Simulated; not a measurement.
# Bi8Ti4, LDA: a self-consistent calculation at fixed positions

Program: an electronic-structure code (development build), plane waves with its own PAW datasets. The cell is strained, with displaced atoms. It was generated, and needn't be a real material.

## Input

Lengths are in Å, energies in eV and positions fractional. Keys for the starting density, mixing and convergence are left out.

```yaml
crystal:
  lattice:
    - [-5.728238, -0.020808, -0.081881]
    - [3.002504, 0.087303, 9.996131]
    - [2.882734, 5.009786, 0.081645]
  atoms:
    - { symbol: Bi, position: [0.045536, 0.102745, 0.25336] }
    - { symbol: Bi, position: [0.193169, 0.410383, 0.230529] }
    - { symbol: Bi, position: [0.95014, 0.910517, 0.781374] }
    - { symbol: Bi, position: [0.79819, 0.580785, 0.714266] }
    - { symbol: Bi, position: [0.473455, 0.237035, 0.87806] }
    - { symbol: Bi, position: [0.836646, 0.264068, 0.633518] }
    - { symbol: Bi, position: [0.544483, 0.747056, 0.11153] }
    - { symbol: Bi, position: [0.224346, 0.75621, 0.402127] }
    - { symbol: Ti, position: [0.470258, 0.99489, 0.26881] }
    - { symbol: Ti, position: [0.754548, 0.507409, 0.270471] }
    - { symbol: Ti, position: [0.486061, 0.001938, 0.751185] }
    - { symbol: Ti, position: [0.265962, 0.498549, 0.746889] }
kpoints:
  mp_grid: { grid: [4, 2, 4], shift: [0.5, 0.0, 0.0] }
magnetization:
  spin_polarized: false
scf:
  occupations: { method: fermi_dirac, width: 0.0327 }
  lower_state_search: "off"
hamiltonian:
  pseudopotentials: { kind: paw }
  xc: lda
basis:
  ecutwfc: 420
```

## Result

- Free energy: -106489.3946 eV per cell, -8874.1162 eV per atom (its zero depends on the PAW datasets)
- Energy extrapolated to zero smearing: -106489.3829 eV per cell
- Valence electrons: 168
- k-points at the start of the run: 16
- Spin: not polarised

Electrons near each atom are the smooth valence density's integral over a sphere (radii in Å: Bi 1.40, Ti 1.40). The spheres may overlap, only waves up to 11 Å⁻¹ are summed, and the values aren't ionic charges.

| Atom | Electrons |
|---|---|
| Bi 1 | 12.94 |
| Bi 2 | 12.95 |
| Bi 3 | 12.93 |
| Bi 4 | 12.98 |
| Bi 5 | 12.97 |
| Bi 6 | 12.97 |
| Bi 7 | 12.92 |
| Bi 8 | 12.99 |
| Ti 9 | 10.92 |
| Ti 10 | 10.93 |
| Ti 11 | 10.93 |
| Ti 12 | 10.90 |

Long-wave Fourier components of the smooth valence density, as the integral over the cell of the density times exp(-iG·r), in electrons:

| h k l | d, Å | Re | Im |
|---|---|---|---|
| 0 1 0 | 9.951 | -0.84 | -0.88 |
| 0 0 1 | 4.999 | -1.70 | 2.23 |
| 0 2 0 | 4.976 | 12.4 | 0.22 |
| 1 -1 -1 | 4.872 | 3.10 | 4.91 |
| 1 -1 0 | 4.826 | -8.61 | 0.92 |
| 1 0 -1 | 4.798 | 0.76 | -0.36 |
| 1 0 0 | 4.789 | -5.08 | -2.37 |
| 0 1 1 | 4.495 | 10.4 | -1.88 |
| 0 1 -1 | 4.439 | -2.85 | -1.81 |
| 1 -2 -1 | 4.048 | -7.20 | -10.2 |
| 1 -2 0 | 4.001 | -6.72 | -3.19 |
| 1 1 0 | 3.938 | -7.04 | -8.47 |
| 1 1 -1 | 3.925 | 14.9 | 5.17 |
| 0 2 1 | 3.554 | -3.34 | 2.13 |

This state isn't known to be the ground state.
